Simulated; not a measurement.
# S4Cl2Cd2Sb2, r2SCAN: a self-consistent calculation at fixed positions

Program: an electronic-structure code (development build), plane waves with its own PAW datasets. The cell is a known structure type with other elements put in, then strained and with its atoms displaced. It was generated, and needn't be a real material.

## Input

Lengths are in Å, energies in eV and positions fractional. Keys for the starting density, mixing and convergence are left out.

```yaml
crystal:
  lattice:
    - [8.370063, 0.071901, 0.02101]
    - [0.039227, 4.477291, 0.072032]
    - [-1.319474, 0.091832, 6.467063]
  atoms:
    - { symbol: S, position: [0.856903, 0.245415, 0.509197] }
    - { symbol: S, position: [0.122148, 0.750654, 0.481456] }
    - { symbol: S, position: [0.39321, 0.268882, 0.575429] }
    - { symbol: S, position: [0.627419, 0.71741, 0.446847] }
    - { symbol: Cl, position: [0.801996, 0.772751, 0.021387] }
    - { symbol: Cl, position: [0.214833, 0.254669, 0.99632] }
    - { symbol: Cd, position: [0.908717, 0.734314, 0.652749] }
    - { symbol: Cd, position: [0.124527, 0.256285, 0.337782] }
    - { symbol: Sb, position: [0.599117, 0.287955, 0.2895] }
    - { symbol: Sb, position: [0.3982, 0.76715, 0.723075] }
kpoints:
  mp_grid: { grid: [3, 4, 3], shift: [0.0, 0.0, 0.0] }
magnetization:
  spin_polarized: false
scf:
  occupations: { method: fermi_dirac }
  lower_state_search: "off"
hamiltonian:
  pseudopotentials: { kind: paw }
  xc: r2scan
basis:
  ecutwfc: 500
```

## Result

- Free energy: -35327.4279 eV per cell, -3532.7428 eV per atom (its zero depends on the PAW datasets)
- Energy extrapolated to zero smearing: -35327.4027 eV per cell
- Valence electrons: 108
- k-points at the start of the run: 19
- Spin: not polarised

Electrons near each atom are the smooth valence density's integral over a sphere (radii in Å: S 1.32, Cl 1.28, Cd 1.40, Sb 1.40). The spheres may overlap, only waves up to 11 Å⁻¹ are summed, and the values aren't ionic charges.

| Atom | Electrons |
|---|---|
| S 1 | 5.60 |
| S 2 | 5.61 |
| S 3 | 5.57 |
| S 4 | 5.63 |
| Cl 5 | 6.16 |
| Cl 6 | 6.20 |
| Cd 7 | 18.96 |
| Cd 8 | 18.85 |
| Sb 9 | 13.20 |
| Sb 10 | 12.99 |

Long-wave Fourier components of the smooth valence density, as its integral over the cell times exp(-iG·r), in electrons:

| h k l | d, Å | Re | Im |
|---|---|---|---|
| 1 0 0 | 8.204 | 9.73 | -2.34 |
| 0 0 1 | 6.468 | -32.2 | -0.73 |
| 1 0 -1 | 5.652 | -6.35 | -1.11 |
| 1 0 1 | 4.651 | -8.99 | -0.23 |
| 0 1 0 | 4.475 | -4.29 | 0.04 |
| 2 0 0 | 4.102 | 4.77 | -0.60 |
| 1 1 0 | 3.968 | -15.1 | 1.15 |
| 1 -1 0 | 3.890 | 16.0 | -5.01 |
| 2 0 -1 | 3.823 | 34.1 | -3.56 |
| 0 1 1 | 3.736 | -37.8 | 2.46 |
| 0 1 -1 | 3.626 | 43.3 | -2.75 |
| 1 -1 -1 | 3.529 | -3.77 | 10.0 |
| 1 1 -1 | 3.488 | 3.54 | -0.19 |
| 1 1 1 | 3.285 | -5.62 | -1.10 |

This state isn't known to be the ground state.
